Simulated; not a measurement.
# PGe, Hartree-Fock: a self-consistent calculation at fixed positions

Program: an electronic-structure code (development build), plane waves with its own PAW datasets. The cell is a known structure type with other elements put in, at an estimated volume. It was generated, and needn't be a real material.

## Input

Lengths are in Å, energies in eV and positions fractional. Keys for the starting density, mixing and convergence are left out.

```yaml
crystal:
  lattice:
    - [0.0, 3.601929, 0.0]
    - [3.601929, 0.0, 0.0]
    - [1.800964, 1.800964, -2.827247]
  atoms:
    - { symbol: P, position: [0.414, 0.414, 0.172] }
    - { symbol: Ge, position: [0.0, 0.0, 0.0] }
kpoints:
  mp_grid: { grid: [4, 4, 4], shift: [0, 0, 0] }
magnetization:
  spin_polarized: false
scf:
  occupations: { method: fermi_dirac }
hamiltonian:
  pseudopotentials: { kind: paw }
  xc: hf
basis:
  ecutwfc: 420
```

## Result

The hybrid ran on the mesh above. Its free energy and density were then corrected to a 6×6×6 mesh, by adding the change that a PBE run showed between the two meshes.

- Free energy: -4997.4838 eV per cell, -2498.7419 eV per atom (its zero depends on the PAW datasets)
- Valence electrons: 19
- k-points at the start of the run: 13
- Spin: not polarised

Electrons near each atom are the smooth valence density's integral over a sphere (radii in Å: P 1.39, Ge 1.40). The spheres may overlap, only waves up to 11 Å⁻¹ are summed, and the values aren't ionic charges.

| Atom | Electrons |
|---|---|
| P 1 | 4.67 |
| Ge 2 | 12.84 |

Long-wave Fourier components of the smooth valence density, as its integral over the cell times exp(-iG·r), in electrons:

| h k l | d, Å | Re | Im |
|---|---|---|---|
| 0 1 0 | 3.038 | 8.10 | -0.94 |
| 0 1 1 | 3.038 | 8.10 | 0.94 |
| 1 0 0 | 3.038 | 8.10 | -0.94 |
| 1 0 1 | 3.038 | 8.10 | 0.94 |
| 0 0 1 | 2.827 | 10.0 | -1.42 |
| 1 1 1 | 2.547 | 9.83 | 0.00 |
| 1 -1 0 | 2.547 | 9.83 | 0.00 |
| 1 1 2 | 1.892 | 7.01 | -0.09 |
| 1 -1 1 | 1.892 | 7.01 | -0.09 |
| 1 -1 -1 | 1.892 | 7.01 | 0.09 |
| 1 1 0 | 1.892 | 7.01 | 0.09 |
| 0 2 1 | 1.801 | 6.72 | 0.00 |
| 2 0 1 | 1.801 | 6.72 | 0.00 |
| 0 1 2 | 1.670 | 6.18 | -0.19 |

This state isn't known to be the ground state.
